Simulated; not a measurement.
# LaN, PBE: a self-consistent calculation at fixed positions

Program: an electronic-structure code (development build), plane waves with its own PAW datasets. The cell is a known structure type with other elements put in, then strained and with its atoms displaced. It was generated, and needn't be a real material.

## Input

Lengths are in Å, energies in eV and positions fractional. Keys for the starting density, mixing and convergence are left out.

```yaml
crystal:
  lattice:
    - [0.000631, 2.542983, 2.55359]
    - [2.557833, -0.001362, 2.555583]
    - [2.554418, 2.54156, 0.002054]
  atoms:
    - { symbol: La, position: [0.989305, 0.972813, 0.018753] }
    - { symbol: "N", position: [0.534447, 0.50757, 0.514261] }
kpoints:
  mp_grid: { grid: [6, 6, 6], shift: [0.0, 0.0, 0.0] }
magnetization:
  spin_polarized: false
scf:
  occupations: { method: fermi_dirac }
  lower_state_search: "off"
hamiltonian:
  pseudopotentials: { kind: paw }
  xc: pbe
basis:
  ecutwfc: 420
```

## Result

- Free energy: -6636.4209 eV per cell, -3318.2104 eV per atom (its zero depends on the PAW datasets)
- Energy extrapolated to zero smearing: -6636.4179 eV per cell
- Valence electrons: 16
- k-points at the start of the run: 112
- Spin: not polarised

Electrons near each atom are the smooth valence density's integral over a sphere (radii in Å: La 1.40, N 1.02). The spheres may overlap, only waves up to 11 Å⁻¹ are summed, and the values aren't ionic charges.

| Atom | Electrons |
|---|---|
| La 1 | 8.44 |
| N 2 | 4.85 |

Long-wave Fourier components of the smooth valence density, as its integral over the cell times exp(-iG·r), in electrons:

| h k l | d, Å | Re | Im |
|---|---|---|---|
| 0 1 0 | 2.948 | 0.42 | 0.85 |
| 1 1 1 | 2.946 | 0.65 | 1.71 |
| 1 0 0 | 2.945 | 0.54 | 1.03 |
| 0 0 1 | 2.943 | 0.45 | -0.15 |
| 0 1 1 | 2.556 | 6.01 | -0.28 |
| 1 1 0 | 2.554 | 5.82 | -0.13 |
| 1 0 1 | 2.543 | 5.83 | -1.08 |
| 1 2 1 | 1.808 | 2.33 | -0.39 |
| 1 0 -1 | 1.805 | 2.45 | -0.05 |
| 1 -1 0 | 1.804 | 2.45 | -0.36 |
| 2 1 1 | 1.802 | 2.20 | -0.72 |
| 0 1 -1 | 1.802 | 2.42 | 0.31 |
| 1 1 2 | 1.802 | 2.31 | -0.69 |
| 0 2 1 | 1.542 | -0.84 | 0.25 |

This state isn't known to be the ground state.
